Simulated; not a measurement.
# NaHoO2, PBE: a self-consistent calculation at fixed positions

Program: an electronic-structure code (development build), plane waves with its own PAW datasets. The cell is a known structure type with other elements put in, at an estimated volume. It was generated, and needn't be a real material.

## Input

Lengths are in Å, energies in eV and positions fractional. Keys for the starting density, mixing and convergence are left out.

```yaml
crystal:
  lattice:
    - [1.898212, 3.287796, 0.0]
    - [-1.898212, 3.287796, 0.0]
    - [0.0, -2.191864, 5.905545]
  atoms:
    - { symbol: Na, position: [0.0, 0.0, 0.0] }
    - { symbol: Ho, position: [0.5, 0.5, 0.5] }
    - { symbol: O, position: [0.108, 0.108, 0.324] }
    - { symbol: O, position: [0.892, 0.892, 0.676] }
kpoints:
  mp_grid: { grid: [6, 6, 3], shift: [0.5, 0.5, 0.5] }
magnetization:
  spin_polarized: false
scf:
  occupations: { method: gaussian, width: 0.041 }
  lower_state_search: "off"
hamiltonian:
  pseudopotentials: { kind: paw }
  xc: pbe
basis:
  ecutwfc: 420
```

## Result

- Free energy: -13941.2047 eV per cell, -3485.3012 eV per atom (its zero depends on the PAW datasets)
- Energy extrapolated to zero smearing: -13941.1871 eV per cell
- Valence electrons: 42
- k-points at the start of the run: 33
- Spin: not polarised

Electrons near each atom are the smooth valence density's integral over a sphere (radii in Å: Na 1.40, Ho 1.40, O 0.95). The spheres may overlap, only waves up to 11 Å⁻¹ are summed, and the values aren't ionic charges.

| Atom | Electrons |
|---|---|
| Na 1 | 9.00 |
| Ho 2 | 18.83 |
| O 3 | 5.61 |
| O 4 | 5.61 |

Long-wave Fourier components of the smooth valence density, as its integral over the cell times exp(-iG·r), in electrons:

| h k l | d, Å | Re | Im |
|---|---|---|---|
| 0 0 1 | 5.905 | -15.4 | 0.00 |
| 0 1 0 | 3.233 | 0.25 | 0.00 |
| 1 0 0 | 3.233 | 0.25 | 0.00 |
| 1 1 -1 | 3.233 | 0.25 | 0.00 |
| 0 1 -1 | 3.082 | 22.6 | 0.00 |
| 1 0 -1 | 3.082 | 22.6 | 0.00 |
| 1 1 0 | 3.082 | 22.6 | 0.00 |
| 0 0 2 | 2.953 | 14.5 | 0.00 |
| 0 1 1 | 2.640 | 11.2 | 0.00 |
| 1 0 1 | 2.640 | 11.2 | 0.00 |
| 1 1 -2 | 2.640 | 11.2 | 0.00 |
| 0 1 -2 | 2.410 | -12.8 | 0.00 |
| 1 0 -2 | 2.410 | -12.8 | 0.00 |
| 1 1 1 | 2.410 | -12.8 | 0.00 |

This state isn't known to be the ground state.
